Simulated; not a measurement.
# SmP, r2SCAN: a self-consistent calculation at fixed positions

Program: an electronic-structure code (development build), plane waves with its own PAW datasets. The cell is a known structure type with other elements put in, then strained and with its atoms displaced. It was generated, and needn't be a real material.

## Input

Lengths are in Å, energies in eV and positions fractional. Keys for the starting density, mixing and convergence are left out.

```yaml
crystal:
  lattice:
    - [-0.051501, 2.85016, 2.937668]
    - [2.909289, -0.021468, 2.907636]
    - [2.921931, 2.832769, -0.034109]
  atoms:
    - { symbol: Sm, position: [0.879085, 0.963692, 0.055864] }
    - { symbol: P, position: [0.485204, 0.472281, 0.500727] }
kpoints:
  mp_grid: { grid: [5, 5, 5], shift: [0.5, 0.5, 0.5] }
magnetization:
  spin_polarized: false
scf:
  occupations: { method: gaussian, width: 0.0742 }
hamiltonian:
  pseudopotentials: { kind: paw }
  xc: r2scan
basis:
  ecutwfc: 500
```

## Result

- Free energy: -9015.1008 eV per cell, -4507.5504 eV per atom (its zero depends on the PAW datasets)
- Energy extrapolated to zero smearing: -9015.0906 eV per cell
- Valence electrons: 21
- k-points at the start of the run: 63
- Spin: not polarised

Electrons near each atom are the smooth valence density's integral over a sphere (radii in Å: Sm 1.40, P 1.39). The spheres may overlap, only waves up to 11 Å⁻¹ are summed, and the values aren't ionic charges.

| Atom | Electrons |
|---|---|
| Sm 1 | 13.70 |
| P 2 | 4.64 |

Long-wave Fourier components of the smooth valence density, as the integral over the cell of the density times exp(-iG·r), in electrons:

| h k l | d, Å | Re | Im |
|---|---|---|---|
| 1 0 0 | 3.398 | 4.60 | 6.47 |
| 0 0 1 | 3.370 | 6.65 | -3.31 |
| 0 1 0 | 3.353 | 7.02 | 1.76 |
| 1 1 1 | 3.320 | 5.40 | 5.06 |
| 0 1 1 | 2.941 | 10.1 | -0.72 |
| 1 1 0 | 2.939 | 6.38 | 7.47 |
| 1 0 1 | 2.852 | 9.17 | 3.37 |
| 1 0 -1 | 2.102 | 2.87 | 4.98 |
| 1 -1 0 | 2.061 | 4.96 | 2.69 |
| 1 2 1 | 2.057 | 3.76 | 4.20 |
| 0 1 -1 | 2.049 | 4.73 | 2.96 |
| 2 1 1 | 2.045 | 1.24 | 5.30 |
| 1 1 2 | 2.034 | 5.33 | 1.56 |
| 1 -1 -1 | 1.785 | 2.62 | 3.19 |

This state isn't known to be the ground state. Spin polarisation was switched off, and a magnetic state may lie much lower.
